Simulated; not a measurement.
# Pr2Ga8, PBE: a self-consistent calculation at fixed positions

Program: an electronic-structure code (development build), plane waves with its own PAW datasets. The cell is a known structure type with other elements put in, at an estimated volume. It was generated, and needn't be a real material.

## Input

Lengths are in Å, energies in eV and positions fractional. Keys for the starting density, mixing and convergence are left out.

```yaml
crystal:
  lattice:
    - [6.3119466, 0.0, 0.0]
    - [6.20488343, -3.14598351, -5.48906567]
    - [6.20488343, 3.14598351, -5.48906567]
  atoms:
    - { symbol: Pr, position: [0.0, 0.0, 0.0] }
    - { symbol: Pr, position: [0.5, 0.5, 0.5] }
    - { symbol: Ga, position: [0.2161, 0.3846, 0.3846] }
    - { symbol: Ga, position: [0.7161, 0.8846, 0.8846] }
    - { symbol: Ga, position: [0.2839, 0.1154, 0.1154] }
    - { symbol: Ga, position: [0.7839, 0.6154, 0.6154] }
    - { symbol: Ga, position: [0.25, 0.5122, 0.9878] }
    - { symbol: Ga, position: [0.75, 0.0122, 0.4878] }
    - { symbol: Ga, position: [0.25, 0.9878, 0.5122] }
    - { symbol: Ga, position: [0.75, 0.4878, 0.0122] }
kpoints:
  mp_grid: { grid: [4, 4, 4], shift: [0.0, 0.0, 0.0] }
magnetization:
  spin_polarized: true
scf:
  occupations: { method: fermi_dirac }
hamiltonian:
  pseudopotentials: { kind: paw }
  xc: pbe
basis:
  ecutwfc: 420
```

## Result

- Free energy: -44137.8086 eV per cell, -4413.7809 eV per atom (its zero depends on the PAW datasets)
- Energy extrapolated to zero smearing: -44137.6236 eV per cell
- Valence electrons: 130
- k-points at the start of the run: 24
- Spin: collinear
- Total spin moment of the cell: about 5.1 μB

Electrons near each atom are the smooth valence density's integral over a sphere (radii in Å: Pr 1.40, Ga 1.40). The spheres may overlap, only waves up to 11 Å⁻¹ are summed, and the values aren't ionic charges. The spin moments are the program's own, from other spheres that don't overlap.

| Atom | Electrons | Spin moment, μB |
|---|---|---|
| Pr 1 | 10.34 | 2.36 |
| Pr 2 | 10.34 | 2.36 |
| Ga 3 | 12.07 | 0.00 |
| Ga 4 | 12.07 | 0.00 |
| Ga 5 | 12.07 | 0.00 |
| Ga 6 | 12.07 | 0.00 |
| Ga 7 | 11.97 | -0.01 |
| Ga 8 | 11.97 | -0.01 |
| Ga 9 | 11.97 | -0.01 |
| Ga 10 | 11.97 | -0.01 |

Long-wave Fourier components of the smooth valence density, as its integral over the cell times exp(-iG·r), in electrons:

| h k l | d, Å | Re | Im |
|---|---|---|---|
| 0 1 1 | 5.489 | -20.7 | 0.00 |
| 1 0 1 | 4.149 | -14.8 | 0.00 |
| 1 1 0 | 4.149 | -14.8 | 0.00 |
| 1 1 2 | 4.109 | -16.1 | 0.00 |
| 1 2 1 | 4.109 | -16.1 | 0.00 |
| 2 2 2 | 3.155 | 11.2 | 0.00 |
| 0 1 -1 | 3.146 | 12.3 | 0.00 |
| 1 0 -1 | 2.847 | 25.1 | 0.00 |
| 1 -1 0 | 2.847 | 25.1 | 0.00 |
| 1 2 3 | 2.809 | 35.4 | 0.00 |
| 1 3 2 | 2.809 | 35.4 | 0.00 |
| 2 1 1 | 2.759 | 55.0 | 0.00 |
| 0 2 2 | 2.744 | 10.7 | 0.00 |
| 0 0 2 | 2.729 | 47.9 | 0.00 |

This state isn't known to be the ground state. An open f shell has many self-consistent states, and a run often ends in a higher one.
